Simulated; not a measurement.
# I4Tl2Rb2, HSE06: a self-consistent calculation at fixed positions

Program: an electronic-structure code (development build), plane waves with its own PAW datasets. The cell is a known structure type with other elements put in, at an estimated volume. It was generated, and needn't be a real material.

## Input

Lengths are in Å, energies in eV and positions fractional. Keys for the starting density, mixing and convergence are left out.

```yaml
crystal:
  lattice:
    - [-4.445294, 4.445294, 4.082848]
    - [4.445294, -4.445294, 4.082848]
    - [4.445294, 4.445294, -4.082848]
  atoms:
    - { symbol: I, position: [0.682, 0.182, 0.864] }
    - { symbol: I, position: [0.182, 0.318, 0.5] }
    - { symbol: I, position: [0.318, 0.818, 0.136] }
    - { symbol: I, position: [0.818, 0.682, 0.5] }
    - { symbol: Tl, position: [0.25, 0.25, 0.0] }
    - { symbol: Tl, position: [0.75, 0.75, 0.0] }
    - { symbol: Rb, position: [0.25, 0.75, 0.5] }
    - { symbol: Rb, position: [0.75, 0.25, 0.5] }
kpoints:
  mp_grid: { grid: [2, 2, 2], shift: [0, 0, 0] }
magnetization:
  spin_polarized: false
scf:
  occupations: { method: fermi_dirac, width: 0.0136 }
hamiltonian:
  pseudopotentials: { kind: paw }
  xc: hse06
basis:
  ecutwfc: 420
```

## Result

The hybrid ran on the mesh above. Its free energy and density were then corrected to a 3×3×3 mesh, by adding the change that a PBE run showed between the two meshes.

- Free energy: -59511.5827 eV per cell, -7438.9478 eV per atom (its zero depends on the PAW datasets)
- Valence electrons: 112
- k-points at the start of the run: 4
- Spin: not polarised

Electrons near each atom are the smooth valence density's integral over a sphere (radii in Å: I 1.40, Tl 1.40, Rb 1.40). The spheres may overlap, only waves up to 11 Å⁻¹ are summed, and the values aren't ionic charges.

| Atom | Electrons |
|---|---|
| I 1 | 15.18 |
| I 2 | 15.18 |
| I 3 | 15.18 |
| I 4 | 15.18 |
| Tl 5 | 11.08 |
| Tl 6 | 11.08 |
| Rb 7 | 7.59 |
| Rb 8 | 7.59 |

Long-wave Fourier components of the smooth valence density, as its integral over the cell times exp(-iG·r), in electrons:

| h k l | d, Å | Re | Im |
|---|---|---|---|
| 0 0 1 | 6.287 | -3.10 | 0.00 |
| 1 -1 0 | 6.287 | -3.10 | 0.00 |
| 1 -1 1 | 4.445 | -3.99 | 0.00 |
| 1 -1 -1 | 4.445 | -3.99 | 0.00 |
| 1 1 -1 | 4.083 | 21.5 | 0.00 |
| 0 1 1 | 3.575 | 32.0 | 0.00 |
| 0 1 -2 | 3.575 | -32.0 | 0.00 |
| 1 0 1 | 3.575 | -32.0 | 0.00 |
| 1 0 -2 | 3.575 | 32.0 | 0.00 |
| 1 -2 0 | 3.575 | -32.0 | 0.00 |
| 1 -2 1 | 3.575 | 32.0 | 0.00 |
| 2 -1 0 | 3.575 | 32.0 | 0.00 |
| 2 -1 -1 | 3.575 | -32.0 | 0.00 |
| 0 2 -1 | 3.424 | -13.7 | 0.00 |

This state isn't known to be the ground state.
